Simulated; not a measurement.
# Rb4Cl12Mn2, r2SCAN: a self-consistent calculation at fixed positions

Program: an electronic-structure code (development build), plane waves with its own PAW datasets. The cell is strained, with displaced atoms. It was generated, and needn't be a real material.

## Input

Lengths are in Å, energies in eV and positions fractional. Keys for the starting density, mixing and convergence are left out.

```yaml
crystal:
  lattice:
    - [-4.907241, 9.751375, 4.887881]
    - [4.835288, -0.0286, 4.873128]
    - [4.807177, 4.8259, -0.000489]
  atoms:
    - { symbol: Rb, position: [0.121898, 0.376609, 0.242151] }
    - { symbol: Rb, position: [0.624314, 0.878826, 0.254124] }
    - { symbol: Rb, position: [0.375364, 0.133897, 0.742676] }
    - { symbol: Rb, position: [0.875514, 0.622486, 0.752974] }
    - { symbol: Cl, position: [0.384448, 0.615766, 0.228577] }
    - { symbol: Cl, position: [0.883908, 0.111859, 0.23694] }
    - { symbol: Cl, position: [0.119204, 0.884601, 0.219981] }
    - { symbol: Cl, position: [0.616473, 0.382514, 0.236657] }
    - { symbol: Cl, position: [0.119631, 0.888221, 0.763395] }
    - { symbol: Cl, position: [0.618163, 0.385207, 0.76785] }
    - { symbol: Cl, position: [0.381851, 0.62098, 0.763216] }
    - { symbol: Cl, position: [0.879502, 0.112325, 0.77932] }
    - { symbol: Cl, position: [0.114558, 0.357548, 0.759787] }
    - { symbol: Cl, position: [0.616485, 0.843074, 0.763121] }
    - { symbol: Cl, position: [0.387558, 0.15523, 0.229958] }
    - { symbol: Cl, position: [0.881352, 0.647302, 0.241509] }
    - { symbol: Mn, position: [0.000493, 0.993309, 0.004337], spin: 4.5 }
    - { symbol: Mn, position: [0.503241, 0.495156, 0.006741], spin: -4.5 }
kpoints:
  mp_grid: { grid: [2, 3, 3], shift: [0.5, 0.5, 0.0] }
magnetization:
  spin_polarized: true
scf:
  occupations: { method: fermi_dirac }
hamiltonian:
  pseudopotentials: { kind: paw }
  xc: r2scan
basis:
  ecutwfc: 500
```

## Result

- Free energy: -33953.3723 eV per cell, -1886.2985 eV per atom (its zero depends on the PAW datasets)
- Energy extrapolated to zero smearing: -33953.3720 eV per cell
- Valence electrons: 150
- k-points at the start of the run: 9
- Spin: collinear
- Total spin moment of the cell: about 0.0 μB

Electrons near each atom are the smooth valence density's integral over a sphere (radii in Å: Rb 1.40, Cl 1.28, Mn 1.40). The spheres may overlap, only waves up to 11 Å⁻¹ are summed, and the values aren't ionic charges. The spin moments are the program's own, from other spheres that don't overlap.

| Atom | Electrons | Spin moment, μB |
|---|---|---|
| Rb 1 | 7.46 | 0.00 |
| Rb 2 | 7.46 | 0.00 |
| Rb 3 | 7.46 | 0.00 |
| Rb 4 | 7.46 | 0.00 |
| Cl 5 | 6.26 | 0.01 |
| Cl 6 | 6.25 | -0.02 |
| Cl 7 | 6.27 | 0.00 |
| Cl 8 | 6.26 | 0.01 |
| Cl 9 | 6.25 | -0.01 |
| Cl 10 | 6.26 | 0.01 |
| Cl 11 | 6.22 | 0.04 |
| Cl 12 | 6.25 | -0.02 |
| Cl 13 | 6.22 | -0.04 |
| Cl 14 | 6.25 | 0.01 |
| Cl 15 | 6.26 | 0.01 |
| Cl 16 | 6.24 | -0.02 |
| Mn 17 | 14.76 | 2.84 |
| Mn 18 | 14.82 | -2.83 |

Long-wave Fourier components of the smooth valence density, as the integral over the cell of the density times exp(-iG·r), in electrons:

| h k l | d, Å | Re | Im |
|---|---|---|---|
| 1 0 0 | 11.280 | -0.23 | 0.54 |
| 0 1 0 | 5.878 | -0.56 | 0.09 |
| 1 0 1 | 5.836 | 1.12 | 0.18 |
| 0 1 1 | 5.819 | -0.25 | -0.29 |
| 2 0 0 | 5.640 | 33.4 | -0.61 |
| 1 -1 0 | 5.629 | 33.3 | -1.18 |
| 0 0 1 | 5.585 | 33.4 | -0.79 |
| 1 1 1 | 5.584 | 34.8 | -0.24 |
| 1 1 0 | 4.877 | 21.7 | 0.93 |
| 2 0 1 | 4.858 | 21.6 | -2.38 |
| 1 -1 -1 | 4.839 | 21.6 | -0.32 |
| 2 -1 0 | 4.476 | -0.57 | 0.77 |
| 2 1 1 | 4.458 | -0.65 | 0.99 |
| 1 0 -1 | 4.451 | 0.41 | -0.33 |

This state isn't known to be the ground state.
